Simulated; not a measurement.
# LaPb3, PBE: a self-consistent calculation at fixed positions

Program: an electronic-structure code (development build), plane waves with its own PAW datasets. The cell is a known structure type with other elements put in, at an estimated volume. It was generated, and needn't be a real material.

## Input

Lengths are in Å, energies in eV and positions fractional. Keys for the starting density, mixing and convergence are left out.

```yaml
crystal:
  lattice:
    - [4.897869, 0.0, 0.0]
    - [0.0, 4.897869, 0.0]
    - [0.0, 0.0, 4.897869]
  atoms:
    - { symbol: La, position: [0.0, 0.0, 0.0] }
    - { symbol: Pb, position: [0.0, 0.5, 0.5] }
    - { symbol: Pb, position: [0.5, 0.0, 0.5] }
    - { symbol: Pb, position: [0.5, 0.5, 0.0] }
kpoints:
  mp_grid: { grid: [4, 4, 4], shift: [0.5, 0.5, 0.5] }
magnetization:
  spin_polarized: false
scf:
  occupations: { method: fermi_dirac }
  lower_state_search: "off"
hamiltonian:
  pseudopotentials: { kind: paw }
  xc: pbe
basis:
  ecutwfc: 420
```

## Result

- Free energy: -41971.1837 eV per cell, -10492.7959 eV per atom (its zero depends on the PAW datasets)
- Energy extrapolated to zero smearing: -41971.1471 eV per cell
- Valence electrons: 53
- k-points at the start of the run: 4
- Spin: not polarised

Electrons near each atom are the smooth valence density's integral over a sphere (radii in Å: La 1.40, Pb 1.40). The spheres may overlap, only waves up to 11 Å⁻¹ are summed, and the values aren't ionic charges.

| Atom | Electrons |
|---|---|
| La 1 | 8.23 |
| Pb 2 | 12.06 |
| Pb 3 | 12.06 |
| Pb 4 | 12.06 |

Long-wave Fourier components of the smooth valence density, as its integral over the cell times exp(-iG·r), in electrons:

| h k l | d, Å | Re | Im |
|---|---|---|---|
| 0 0 1 | 4.898 | -3.58 | 0.00 |
| 0 1 0 | 4.898 | -3.58 | 0.00 |
| 1 0 0 | 4.898 | -3.58 | 0.00 |
| 0 1 1 | 3.463 | -3.68 | 0.00 |
| 0 1 -1 | 3.463 | -3.68 | 0.00 |
| 1 0 1 | 3.463 | -3.68 | 0.00 |
| 1 0 -1 | 3.463 | -3.68 | 0.00 |
| 1 1 0 | 3.463 | -3.68 | 0.00 |
| 1 -1 0 | 3.463 | -3.68 | 0.00 |
| 1 1 1 | 2.828 | 24.5 | 0.00 |
| 1 1 -1 | 2.828 | 24.5 | 0.00 |
| 1 -1 1 | 2.828 | 24.5 | 0.00 |
| 1 -1 -1 | 2.828 | 24.5 | 0.00 |
| 0 0 2 | 2.449 | 20.1 | 0.00 |

This state isn't known to be the ground state.
